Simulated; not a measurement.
# Ti2N2Br2, r2SCAN: a self-consistent calculation at fixed positions

Program: an electronic-structure code (development build), plane waves with its own PAW datasets. The cell is strained, with displaced atoms. It was generated, and needn't be a real material.

## Input

Lengths are in Å, energies in eV and positions fractional. Keys for the starting density, mixing and convergence are left out.

```yaml
crystal:
  lattice:
    - [3.884884, 0.056951, -0.06672]
    - [0.048568, 3.291045, 0.00049]
    - [-0.141561, 0.001218, 8.235001]
  atoms:
    - { symbol: Ti, position: [0.034891, 0.49756, 0.105002] }
    - { symbol: Ti, position: [0.524992, 0.066447, 0.913966] }
    - { symbol: "N", position: [0.974733, 0.93223, 0.931552] }
    - { symbol: "N", position: [0.512473, 0.458874, 0.062627] }
    - { symbol: Br, position: [0.969037, 0.992404, 0.36005] }
    - { symbol: Br, position: [0.489812, 0.461916, 0.672714] }
kpoints:
  mp_grid: { grid: [5, 6, 3], shift: [0.5, 0.5, 0.0] }
magnetization:
  spin_polarized: false
scf:
  occupations: { method: fermi_dirac }
  lower_state_search: "off"
hamiltonian:
  pseudopotentials: { kind: paw }
  xc: r2scan
basis:
  ecutwfc: 500
```

## Result

- Free energy: -11372.3286 eV per cell, -1895.3881 eV per atom (its zero depends on the PAW datasets)
- Energy extrapolated to zero smearing: -11372.3285 eV per cell
- Valence electrons: 48
- k-points at the start of the run: 45
- Spin: not polarised

Electrons near each atom are the smooth valence density's integral over a sphere (radii in Å: Ti 1.40, N 1.02, Br 1.40). The spheres may overlap, only waves up to 11 Å⁻¹ are summed, and the values aren't ionic charges.

| Atom | Electrons |
|---|---|
| Ti 1 | 11.33 |
| Ti 2 | 12.06 |
| N 3 | 4.99 |
| N 4 | 5.13 |
| Br 5 | 6.09 |
| Br 6 | 6.19 |

Long-wave Fourier components of the smooth valence density, as the integral over the cell of the density times exp(-iG·r), in electrons:

| h k l | d, Å | Re | Im |
|---|---|---|---|
| 0 0 1 | 8.231 | 19.9 | -0.17 |
| 0 0 2 | 4.116 | 8.62 | 0.20 |
| 1 0 0 | 3.882 | -0.28 | 1.01 |
| 1 0 -1 | 3.558 | -0.24 | 12.1 |
| 1 0 1 | 3.465 | -2.39 | -11.3 |
| 0 1 0 | 3.290 | -0.74 | -3.36 |
| 0 1 1 | 3.056 | 0.47 | 3.68 |
| 0 1 -1 | 3.054 | -2.07 | -7.58 |
| 1 0 -2 | 2.874 | 2.50 | 3.74 |
| 1 0 2 | 2.777 | -3.94 | -2.62 |
| 0 0 3 | 2.744 | 3.82 | -0.79 |
| 0 1 2 | 2.571 | 1.78 | 18.2 |
| 0 1 -2 | 2.568 | 1.41 | -19.7 |
| 1 1 0 | 2.547 | -2.14 | 8.04 |

This state isn't known to be the ground state.
